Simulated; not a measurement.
# Au6Hf2, a composed functional: a self-consistent calculation at fixed positions

Program: an electronic-structure code (development build), plane waves with its own PAW datasets. The cell is a known structure type with other elements put in, then strained and with its atoms displaced. It was generated, and needn't be a real material.

## Input

Lengths are in Å, energies in eV and positions fractional. Keys for the starting density, mixing and convergence are left out.

```yaml
crystal:
  lattice:
    - [0.012976, 4.287976, 0.004575]
    - [4.29793, 0.012976, 0.035422]
    - [2.085316, 2.141417, -8.619363]
  atoms:
    - { symbol: Au, position: [0.76867, 0.211248, 0.477955] }
    - { symbol: Au, position: [0.353198, 0.807147, 0.500341] }
    - { symbol: Au, position: [0.520178, 0.008495, 0.966725] }
    - { symbol: Au, position: [0.939627, 0.47479, 0.9974] }
    - { symbol: Au, position: [0.359689, 0.382111, 0.241484] }
    - { symbol: Au, position: [0.611931, 0.602166, 0.717245] }
    - { symbol: Hf, position: [0.114861, 0.015615, 0.725562] }
    - { symbol: Hf, position: [0.924684, 0.929575, 0.223052] }
kpoints:
  mp_grid: { grid: [3, 3, 1], shift: [0, 0, 0] }
magnetization:
  spin_polarized: false
scf:
  occupations: { method: gaussian, width: 0.0333 }
hamiltonian:
  pseudopotentials: { kind: paw }
  xc: { exchange: pbe, correlation: pbe, exx: { coeff: 0.234 } }
basis:
  ecutwfc: 420
```

## Result

The hybrid ran on the mesh above. Its free energy and density were then corrected to a 4×4×2 mesh, by adding the change that a PBE run showed between the two meshes.

- Free energy: -110334.5153 eV per cell, -13791.8144 eV per atom (its zero depends on the PAW datasets)
- Valence electrons: 166
- k-points at the start of the run: 5
- Spin: not polarised

Electrons near each atom are the smooth valence density's integral over a sphere (radii in Å: Au 1.40, Hf 1.40). The spheres may overlap, only waves up to 11 Å⁻¹ are summed, and the values aren't ionic charges.

| Atom | Electrons |
|---|---|
| Au 1 | 18.03 |
| Au 2 | 18.22 |
| Au 3 | 17.85 |
| Au 4 | 17.88 |
| Au 5 | 17.86 |
| Au 6 | 17.99 |
| Hf 7 | 23.84 |
| Hf 8 | 23.67 |

Long-wave Fourier components of the smooth valence density, as its integral over the cell times exp(-iG·r), in electrons:

| h k l | d, Å | Re | Im |
|---|---|---|---|
| 0 0 1 | 8.639 | -2.48 | 1.28 |
| 0 0 2 | 4.319 | -10.1 | -10.2 |
| 0 1 0 | 4.186 | 25.3 | 2.04 |
| 1 0 0 | 4.164 | 5.13 | 4.04 |
| 1 0 1 | 4.160 | 12.5 | -1.88 |
| 0 1 1 | 4.154 | -16.7 | 0.32 |
| 0 1 -1 | 3.471 | 2.28 | -6.11 |
| 1 0 -1 | 3.443 | 4.37 | 11.8 |
| 1 0 2 | 3.436 | -20.8 | 5.11 |
| 0 1 2 | 3.417 | 0.32 | -7.20 |
| 1 1 1 | 3.045 | 8.93 | 12.1 |
| 1 -1 0 | 3.026 | 9.14 | -2.78 |
| 1 1 0 | 2.883 | 20.0 | -10.5 |
| 0 0 3 | 2.880 | 2.83 | 4.31 |

This state isn't known to be the ground state.
